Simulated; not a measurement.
# Rb2B2H8F, a composed functional: a self-consistent calculation at fixed positions

Program: an electronic-structure code (development build), plane waves with its own PAW datasets. The cell is a crystal's, with a point defect. It was generated, and needn't be a real material.

## Input

Lengths are in Å, energies in eV and positions fractional. Keys for the starting density, mixing and convergence are left out.

```yaml
crystal:
  lattice:
    - [5.911524, -0.028702, 0.103674]
    - [-0.028702, 5.9059, -0.046327]
    - [0.075531, -0.033751, 4.1983]
  atoms:
    - { symbol: Rb, position: [0.249795, 0.256116, 0.365819] }
    - { symbol: Rb, position: [0.752297, 0.752314, 0.648369] }
    - { symbol: B, position: [0.244804, 0.758534, 0.005258] }
    - { symbol: B, position: [0.76584, 0.259021, 0.997006] }
    - { symbol: H, position: [0.428325, 0.744838, 0.183866] }
    - { symbol: H, position: [0.744134, 0.423643, 0.169631] }
    - { symbol: H, position: [0.067983, 0.759484, 0.174875] }
    - { symbol: H, position: [0.737683, 0.065063, 0.179252] }
    - { symbol: H, position: [0.930404, 0.243672, 0.819417] }
    - { symbol: H, position: [0.248038, 0.584398, 0.815201] }
    - { symbol: H, position: [0.578774, 0.248897, 0.814693] }
    - { symbol: H, position: [0.252223, 0.917885, 0.836731] }
    - { symbol: F, position: [0.265042, 0.76577, 0.567366] }
kpoints:
  mp_grid: { grid: [3, 3, 4], shift: [0.0, 0.0, 0.5] }
magnetization:
  spin_polarized: false
scf:
  occupations: { method: fermi_dirac }
  lower_state_search: "off"
hamiltonian:
  pseudopotentials: { kind: paw }
  xc: { exchange: r2scan, correlation: pbesol }
basis:
  ecutwfc: 500
```

## Result

- Free energy: -7824.8354 eV per cell, -601.9104 eV per atom (its zero depends on the PAW datasets)
- Energy extrapolated to zero smearing: -7824.8349 eV per cell
- Valence electrons: 39
- k-points at the start of the run: 18
- Spin: not polarised

Electrons near each atom are the smooth valence density's integral over a sphere (radii in Å: Rb 1.40, B 1.15, H 0.66, F 0.96). The spheres may overlap, only waves up to 11 Å⁻¹ are summed, and the values aren't ionic charges.

| Atom | Electrons |
|---|---|
| Rb 1 | 7.47 |
| Rb 2 | 7.48 |
| B 3 | 3.46 |
| B 4 | 3.27 |
| H 5 | 0.69 |
| H 6 | 0.80 |
| H 7 | 0.76 |
| H 8 | 0.70 |
| H 9 | 0.80 |
| H 10 | 0.73 |
| H 11 | 0.71 |
| H 12 | 0.81 |
| F 13 | 6.74 |

Long-wave Fourier components of the smooth valence density, as its integral over the cell times exp(-iG·r), in electrons:

| h k l | d, Å | Re | Im |
|---|---|---|---|
| 1 0 0 | 5.909 | -0.28 | -6.46 |
| 0 1 0 | 5.905 | 0.60 | 6.62 |
| 1 -1 0 | 4.196 | -1.76 | 0.11 |
| 0 0 1 | 4.196 | -5.67 | 2.73 |
| 1 1 0 | 4.157 | 1.72 | -1.06 |
| 1 0 1 | 3.480 | -3.27 | 5.46 |
| 0 1 -1 | 3.446 | 7.88 | -5.18 |
| 0 1 1 | 3.395 | -8.52 | -4.49 |
| 1 0 -1 | 3.365 | 4.48 | 5.61 |
| 1 -1 1 | 3.022 | -4.20 | -2.32 |
| 1 1 1 | 2.974 | 4.69 | 2.42 |
| 2 0 0 | 2.954 | -17.1 | 1.10 |
| 0 2 0 | 2.953 | -17.2 | 1.83 |
| 1 1 -1 | 2.933 | 3.60 | -1.47 |

This state isn't known to be the ground state.
